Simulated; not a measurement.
# Zr2Cd4, PBE: a self-consistent calculation at fixed positions

Program: an electronic-structure code (development build), plane waves with its own PAW datasets. The cell is a known structure type with other elements put in, then strained and with its atoms displaced. It was generated, and needn't be a real material.

## Input

Lengths are in Å, energies in eV and positions fractional. Keys for the starting density, mixing and convergence are left out.

```yaml
crystal:
  lattice:
    - [-0.045706, 4.083651, 4.153012]
    - [4.145144, -0.051916, 4.159222]
    - [4.133096, 4.077813, -0.039868]
  atoms:
    - { symbol: Zr, position: [0.999665, 0.905446, 0.02284] }
    - { symbol: Zr, position: [0.272256, 0.295091, 0.238689] }
    - { symbol: Cd, position: [0.621789, 0.559054, 0.702808] }
    - { symbol: Cd, position: [0.064354, 0.583151, 0.649309] }
    - { symbol: Cd, position: [0.577453, 0.650772, 0.17177] }
    - { symbol: Cd, position: [0.579452, 0.138534, 0.633626] }
kpoints:
  mp_grid: { grid: [4, 4, 4], shift: [0.0, 0.0, 0.0] }
magnetization:
  spin_polarized: false
scf:
  occupations: { method: fermi_dirac }
  lower_state_search: "off"
hamiltonian:
  pseudopotentials: { kind: paw }
  xc: pbe
basis:
  ecutwfc: 420
```

## Result

- Free energy: -41384.4683 eV per cell, -6897.4114 eV per atom (its zero depends on the PAW datasets)
- Energy extrapolated to zero smearing: -41384.3592 eV per cell
- Valence electrons: 104
- k-points at the start of the run: 36
- Spin: not polarised

Electrons near each atom are the smooth valence density's integral over a sphere (radii in Å: Zr 1.40, Cd 1.40). The spheres may overlap, only waves up to 11 Å⁻¹ are summed, and the values aren't ionic charges.

| Atom | Electrons |
|---|---|
| Zr 1 | 9.82 |
| Zr 2 | 9.87 |
| Cd 3 | 18.92 |
| Cd 4 | 18.89 |
| Cd 5 | 18.83 |
| Cd 6 | 18.80 |

Long-wave Fourier components of the smooth valence density, as its integral over the cell times exp(-iG·r), in electrons:

| h k l | d, Å | Re | Im |
|---|---|---|---|
| 0 1 0 | 4.817 | -24.6 | 11.9 |
| 1 0 0 | 4.807 | -18.9 | 12.3 |
| 0 0 1 | 4.798 | -8.85 | 17.4 |
| 1 1 1 | 4.737 | -5.07 | -16.2 |
| 1 1 0 | 4.176 | -4.61 | 6.02 |
| 0 1 1 | 4.162 | 9.23 | 3.60 |
| 1 0 1 | 4.106 | -7.30 | 1.16 |
| 1 0 -1 | 2.960 | 13.0 | -3.70 |
| 0 1 -1 | 2.944 | 3.31 | 16.3 |
| 1 -1 0 | 2.944 | 8.77 | -7.93 |
| 1 2 1 | 2.936 | 3.84 | 0.91 |
| 2 1 1 | 2.912 | 13.3 | -2.53 |
| 1 1 2 | 2.903 | 13.1 | 18.3 |
| 1 1 -1 | 2.524 | 22.5 | -12.4 |

This state isn't known to be the ground state.
